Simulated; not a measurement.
# Cd2Yb4Se8, PBE: a self-consistent calculation at fixed positions

Program: an electronic-structure code (development build), plane waves with its own PAW datasets. The cell matches entry 1537158 of the Crystallography Open Database, at 0.997 times its volume per atom.

## Input

Lengths are in Å, energies in eV and positions fractional. Keys for the starting density, mixing and convergence are left out.

```yaml
crystal:
  lattice:
    - [0.0, 5.75784, 5.75784]
    - [5.75784, 0.0, 5.75784]
    - [5.75784, 5.75784, 0.0]
  atoms:
    - { symbol: Cd, position: [0.0, 0.0, 0.0] }
    - { symbol: Cd, position: [0.25, 0.25, 0.25] }
    - { symbol: Yb, position: [0.625, 0.625, 0.625] }
    - { symbol: Yb, position: [0.125, 0.625, 0.625] }
    - { symbol: Yb, position: [0.625, 0.625, 0.125] }
    - { symbol: Yb, position: [0.625, 0.125, 0.625] }
    - { symbol: Se, position: [0.378, 0.378, 0.378] }
    - { symbol: Se, position: [0.384, 0.872, 0.872] }
    - { symbol: Se, position: [0.378, 0.378, 0.866] }
    - { symbol: Se, position: [0.872, 0.384, 0.872] }
    - { symbol: Se, position: [0.866, 0.378, 0.378] }
    - { symbol: Se, position: [0.872, 0.872, 0.872] }
    - { symbol: Se, position: [0.378, 0.866, 0.378] }
    - { symbol: Se, position: [0.872, 0.872, 0.384] }
kpoints:
  mp_grid: { grid: [3, 3, 3], shift: [0.0, 0.0, 0.0] }
magnetization:
  spin_polarized: false
scf:
  occupations: { method: fermi_dirac }
  lower_state_search: "off"
hamiltonian:
  pseudopotentials: { kind: paw }
  xc: pbe
basis:
  ecutwfc: 420
```

## Result

- Free energy: -115458.9861 eV per cell, -8247.0704 eV per atom (its zero depends on the PAW datasets)
- Energy extrapolated to zero smearing: -115458.6412 eV per cell
- Valence electrons: 264
- k-points at the start of the run: 4
- Spin: not polarised

Electrons near each atom are the smooth valence density's integral over a sphere (radii in Å: Cd 1.40, Yb 1.40, Se 1.40). The spheres may overlap, only waves up to 11 Å⁻¹ are summed, and the values aren't ionic charges.

| Atom | Electrons |
|---|---|
| Cd 1 | 18.83 |
| Cd 2 | 18.83 |
| Yb 3 | 21.96 |
| Yb 4 | 21.96 |
| Yb 5 | 21.96 |
| Yb 6 | 21.96 |
| Se 7 | 15.09 |
| Se 8 | 15.09 |
| Se 9 | 15.09 |
| Se 10 | 15.09 |
| Se 11 | 15.09 |
| Se 12 | 15.09 |
| Se 13 | 15.09 |
| Se 14 | 15.09 |

Long-wave Fourier components of the smooth valence density, as its integral over the cell times exp(-iG·r), in electrons:

| h k l | d, Å | Re | Im |
|---|---|---|---|
| 0 0 1 | 6.649 | -14.9 | 14.9 |
| 0 1 0 | 6.649 | -14.9 | 14.9 |
| 1 0 0 | 6.649 | -14.9 | 14.9 |
| 1 1 1 | 6.649 | -14.9 | -14.9 |
| 0 1 -1 | 4.071 | 31.6 | 0.00 |
| 1 0 -1 | 4.071 | 31.6 | 0.00 |
| 1 1 2 | 4.071 | 31.6 | 0.00 |
| 1 2 1 | 4.071 | 31.6 | 0.00 |
| 1 -1 0 | 4.071 | 31.6 | 0.00 |
| 2 1 1 | 4.071 | 31.6 | 0.00 |
| 0 1 2 | 3.472 | 39.0 | 39.0 |
| 0 2 1 | 3.472 | 39.0 | 39.0 |
| 1 0 2 | 3.472 | 39.0 | 39.0 |
| 1 1 -1 | 3.472 | 39.0 | -39.0 |

This state isn't known to be the ground state.
